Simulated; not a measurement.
# NC2H7, revPBE: a self-consistent calculation at fixed positions

Program: an electronic-structure code (development build), plane waves with its own PAW datasets. The system is an isolated atom, molecule or cluster in a periodic box.

## Input

Lengths are in Å, energies in eV and positions fractional. Keys for the starting density, mixing and convergence are left out.

```yaml
crystal:
  lattice:
    - [14.430527, 0.0, 0.0]
    - [0.0, 14.485616, 0.0]
    - [0.0, 0.0, 15.070342]
  atoms:
    - { symbol: "N", position: [0.525549137, 0.463817068, 0.575220161] }
    - { symbol: C, position: [0.536325923, 0.531003158, 0.502505226] }
    - { symbol: C, position: [0.450618017, 0.543615623, 0.447485146] }
    - { symbol: H, position: [0.474551102, 0.490784998, 0.610146449] }
    - { symbol: H, position: [0.496401881, 0.405590385, 0.545711213] }
    - { symbol: H, position: [0.592861257, 0.50249684, 0.456053859] }
    - { symbol: H, position: [0.564218859, 0.594409615, 0.52350623] }
    - { symbol: H, position: [0.407138743, 0.591573075, 0.486693655] }
    - { symbol: H, position: [0.413754241, 0.482844306, 0.443883256] }
    - { symbol: H, position: [0.462048145, 0.574897316, 0.389853551] }
kpoints:
  mp_grid: { grid: [1, 1, 1], shift: [0.0, 0.0, 0.0] }
magnetization:
  spin_polarized: false
scf:
  occupations: { method: fermi_dirac }
  lower_state_search: "off"
hamiltonian:
  pseudopotentials: { kind: paw }
  xc: revpbe
basis:
  ecutwfc: 420
```

## Result

- Free energy: -1002.0198 eV per cell, -100.2020 eV per atom (its zero depends on the PAW datasets)
- Energy extrapolated to zero smearing: -1002.0198 eV per cell
- Valence electrons: 20
- k-points at the start of the run: 1
- Spin: not polarised

Electrons near each atom are the smooth valence density's integral over a sphere (radii in Å: N 1.02, C 1.06, H 0.66). The spheres may overlap, only waves up to 11 Å⁻¹ are summed, and the values aren't ionic charges.

| Atom | Electrons |
|---|---|
| N 1 | 5.46 |
| C 2 | 4.74 |
| C 3 | 4.85 |
| H 4 | 1.04 |
| H 5 | 0.93 |
| H 6 | 0.83 |
| H 7 | 0.94 |
| H 8 | 0.87 |
| H 9 | 0.96 |
| H 10 | 1.01 |

Long-wave Fourier components of the smooth valence density, as its integral over the cell times exp(-iG·r), in electrons:

| h k l | d, Å | Re | Im |
|---|---|---|---|
| 0 0 1 | 15.070 | -18.2 | 0.83 |
| 0 1 0 | 14.486 | -18.7 | 1.50 |
| 1 0 0 | 14.431 | -18.6 | 0.05 |
| 0 1 1 | 10.444 | 18.3 | -2.30 |
| 0 1 -1 | 10.444 | 15.8 | -0.68 |
| 1 0 1 | 10.423 | 16.0 | -1.03 |
| 1 0 -1 | 10.423 | 18.0 | 0.84 |
| 1 1 0 | 10.223 | 17.9 | -1.40 |
| 1 -1 0 | 10.223 | 16.9 | 1.19 |
| 1 1 1 | 8.460 | -16.5 | 2.23 |
| 1 1 -1 | 8.460 | -16.0 | 0.63 |
| 1 -1 1 | 8.460 | -13.3 | -0.11 |
| 1 -1 -1 | 8.460 | -17.6 | -2.17 |
| 0 0 2 | 7.535 | 13.7 | -1.25 |

This state isn't known to be the ground state.
